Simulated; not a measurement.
# C2Cl2O4Tl2, PBEsol: a self-consistent calculation at fixed positions

Program: an electronic-structure code (development build), plane waves with its own PAW datasets. The cell is a known structure type with other elements put in, at an estimated volume. It was generated, and needn't be a real material.

## Input

Lengths are in Å, energies in eV and positions fractional. Keys for the starting density, mixing and convergence are left out.

```yaml
crystal:
  lattice:
    - [2.988729, 2.953666, 0.0]
    - [2.988729, -2.953666, 0.0]
    - [0.864368, 0.0, -9.439365]
  atoms:
    - { symbol: C, position: [0.633, 0.367, 0.5] }
    - { symbol: C, position: [0.367, 0.633, 0.5] }
    - { symbol: Cl, position: [0.273, 0.273, 0.8811] }
    - { symbol: Cl, position: [0.727, 0.727, 0.1189] }
    - { symbol: O, position: [0.788, 0.328, 0.6109] }
    - { symbol: O, position: [0.672, 0.212, 0.3891] }
    - { symbol: O, position: [0.212, 0.672, 0.3891] }
    - { symbol: O, position: [0.328, 0.788, 0.6109] }
    - { symbol: Tl, position: [0.7732, 0.7732, 0.777] }
    - { symbol: Tl, position: [0.2268, 0.2268, 0.223] }
kpoints:
  mp_grid: { grid: [4, 4, 2], shift: [0.0, 0.0, 0.5] }
magnetization:
  spin_polarized: false
scf:
  occupations: { method: fermi_dirac, width: 0.0184 }
  lower_state_search: "off"
hamiltonian:
  pseudopotentials: { kind: paw }
  xc: pbesol
basis:
  ecutwfc: 420
```

## Result

- Free energy: -27448.0990 eV per cell, -2744.8099 eV per atom (its zero depends on the PAW datasets)
- Energy extrapolated to zero smearing: -27448.0951 eV per cell
- Valence electrons: 72
- k-points at the start of the run: 10
- Spin: not polarised

Electrons near each atom are the smooth valence density's integral over a sphere (radii in Å: C 1.06, Cl 1.28, O 0.95, Tl 1.40). The spheres may overlap, only waves up to 11 Å⁻¹ are summed, and the values aren't ionic charges.

| Atom | Electrons |
|---|---|
| C 1 | 5.43 |
| C 2 | 5.43 |
| Cl 3 | 6.06 |
| Cl 4 | 6.06 |
| O 5 | 5.87 |
| O 6 | 5.87 |
| O 7 | 5.87 |
| O 8 | 5.87 |
| Tl 9 | 11.03 |
| Tl 10 | 11.03 |

Long-wave Fourier components of the smooth valence density, as its integral over the cell times exp(-iG·r), in electrons:

| h k l | d, Å | Re | Im |
|---|---|---|---|
| 0 0 1 | 9.439 | -11.6 | 0.00 |
| 0 0 2 | 4.720 | -7.73 | 0.00 |
| 0 1 0 | 4.193 | -4.92 | 0.00 |
| 1 0 0 | 4.193 | -4.92 | 0.00 |
| 0 1 1 | 3.927 | -6.31 | 0.00 |
| 1 0 1 | 3.927 | -6.31 | 0.00 |
| 0 1 -1 | 3.744 | 15.5 | 0.00 |
| 1 0 -1 | 3.744 | 15.5 | 0.00 |
| 0 1 2 | 3.240 | -2.03 | 0.00 |
| 1 0 2 | 3.240 | -2.03 | 0.00 |
| 0 0 3 | 3.147 | -6.88 | 0.00 |
| 0 1 -2 | 3.039 | -8.30 | 0.00 |
| 1 0 -2 | 3.039 | -8.30 | 0.00 |
| 1 1 0 | 2.976 | -2.30 | 0.00 |

This state isn't known to be the ground state.
